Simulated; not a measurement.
# Lu2Ni4, HSE06: a self-consistent calculation at fixed positions

Program: an electronic-structure code (development build), plane waves with its own PAW datasets. The cell matches entry 1522270 of the Crystallography Open Database, at 1.011 times its volume per atom.

## Input

Lengths are in Å, energies in eV and positions fractional. Keys for the starting density, mixing and convergence are left out.

```yaml
crystal:
  lattice:
    - [0.0, 3.554356, 3.554356]
    - [3.554356, 0.0, 3.554356]
    - [3.554356, 3.554356, 0.0]
  atoms:
    - { symbol: Lu, position: [0.0, 0.0, 0.0] }
    - { symbol: Lu, position: [0.25, 0.25, 0.25] }
    - { symbol: Ni, position: [0.625, 0.625, 0.625], spin: 2.0 }
    - { symbol: Ni, position: [0.125, 0.625, 0.625], spin: 2.0 }
    - { symbol: Ni, position: [0.625, 0.625, 0.125], spin: 2.0 }
    - { symbol: Ni, position: [0.625, 0.125, 0.625], spin: 2.0 }
kpoints:
  mp_grid: { grid: [5, 5, 5], shift: [0, 0, 0] }
magnetization:
  spin_polarized: true
scf:
  occupations: { method: fermi_dirac }
hamiltonian:
  pseudopotentials: { kind: paw }
  xc: hse06
basis:
  ecutwfc: 420
```

## Result

- Free energy: -52817.3816 eV per cell, -8802.8969 eV per atom (its zero depends on the PAW datasets)
- Energy extrapolated to zero smearing: -52817.3325 eV per cell
- Valence electrons: 122
- k-points at the start of the run: 10
- Spin: collinear
- Total spin moment of the cell: about 0.3 μB

Electrons near each atom are the smooth valence density's integral over a sphere (radii in Å: Lu 1.40, Ni 1.38). The spheres may overlap, only waves up to 11 Å⁻¹ are summed, and the values aren't ionic charges. The spin moments are the program's own, from other spheres that don't overlap.

| Atom | Electrons | Spin moment, μB |
|---|---|---|
| Lu 1 | 22.85 | -0.16 |
| Lu 2 | 22.85 | -0.16 |
| Ni 3 | 17.80 | 0.33 |
| Ni 4 | 17.80 | 0.33 |
| Ni 5 | 17.80 | 0.33 |
| Ni 6 | 17.80 | 0.33 |

Long-wave Fourier components of the smooth valence density, as its integral over the cell times exp(-iG·r), in electrons:

| h k l | d, Å | Re | Im |
|---|---|---|---|
| 0 1 0 | 4.104 | -1.88 | 1.88 |
| 1 0 0 | 4.104 | -1.88 | 1.88 |
| 1 1 1 | 4.104 | -1.88 | -1.88 |
| 0 0 1 | 4.104 | -1.88 | 1.88 |
| 1 1 2 | 2.513 | 30.5 | 0.00 |
| 1 2 1 | 2.513 | 30.5 | 0.00 |
| 1 -1 0 | 2.513 | 30.5 | 0.00 |
| 2 1 1 | 2.513 | 30.5 | 0.00 |
| 0 1 -1 | 2.513 | 30.5 | 0.00 |
| 1 0 -1 | 2.513 | 30.5 | 0.00 |
| 0 1 2 | 2.143 | 29.1 | 29.1 |
| 0 2 1 | 2.143 | 29.1 | 29.1 |
| 1 0 2 | 2.143 | 29.1 | 29.1 |
| 1 2 0 | 2.143 | 29.1 | 29.1 |

This state isn't known to be the ground state.
